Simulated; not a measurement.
# SrTiHGa, r2SCAN with spin-orbit coupling: a self-consistent calculation at fixed positions

Program: an electronic-structure code (development build), plane waves with its own PAW datasets. The cell is a known structure type with other elements put in, at an estimated volume. It was generated, and needn't be a real material.

## Input

Lengths are in Å, energies in eV and positions fractional. Keys for the starting density, mixing and convergence are left out.

```yaml
crystal:
  lattice:
    - [4.260109, 0.0, 0.0]
    - [-2.130055, 3.689367, 0.0]
    - [0.0, 0.0, 4.933208]
  atoms:
    - { symbol: Sr, position: [0.0, 0.0, 0.0] }
    - { symbol: Ti, position: [0.3333, 0.6667, 0.4521] }
    - { symbol: H, position: [0.6667, 0.3333, 0.9366] }
    - { symbol: Ga, position: [0.6667, 0.3333, 0.6006] }
kpoints:
  mp_grid: { grid: [5, 5, 4], shift: [0.0, 0.0, 0.5] }
magnetization:
  noncollinear: true
  spin_orbit: true
scf:
  occupations: { method: fermi_dirac }
hamiltonian:
  pseudopotentials: { kind: paw_fr }
  xc: r2scan
basis:
  ecutwfc: 500
```

## Result

- Free energy: -9857.0057 eV per cell, -2464.2514 eV per atom (its zero depends on the PAW datasets)
- Energy extrapolated to zero smearing: -9856.9366 eV per cell
- Valence electrons: 36
- k-points at the start of the run: 30
- Spin: spinor wavefunctions, with every site's spin moment under 0.01 μB

Electrons near each atom are the smooth valence density's integral over a sphere (radii in Å: Sr 1.40, Ti 1.40, H 0.66, Ga 1.40). The spheres may overlap, only waves up to 11 Å⁻¹ are summed, and the values aren't ionic charges.

| Atom | Electrons |
|---|---|
| Sr 1 | 8.13 |
| Ti 2 | 10.78 |
| H 3 | 0.68 |
| Ga 4 | 12.48 |

Long-wave Fourier components of the smooth valence density, as its integral over the cell times exp(-iG·r), in electrons:

| h k l | d, Å | Re | Im |
|---|---|---|---|
| 0 0 1 | 4.933 | -10.4 | 4.23 |
| 1 0 0 | 3.689 | -3.91 | 2.24 |
| 0 1 0 | 3.689 | -3.91 | -2.24 |
| 1 -1 0 | 3.689 | -3.92 | -2.24 |
| 0 1 1 | 2.954 | 17.9 | -1.87 |
| 0 1 -1 | 2.954 | 4.60 | 1.60 |
| 1 0 1 | 2.954 | 4.60 | -1.60 |
| 1 0 -1 | 2.954 | 17.9 | 1.87 |
| 1 -1 1 | 2.954 | 17.9 | -1.87 |
| 1 -1 -1 | 2.954 | 4.61 | 1.61 |
| 0 0 2 | 2.467 | 11.7 | -3.86 |
| 1 1 0 | 2.130 | 15.7 | 0.00 |
| 2 -1 0 | 2.130 | 15.7 | 0.00 |
| 1 -2 0 | 2.130 | 15.7 | 0.00 |

A later search on this cell and these settings reached a state 69 meV per atom lower, so the state above isn't the ground state.
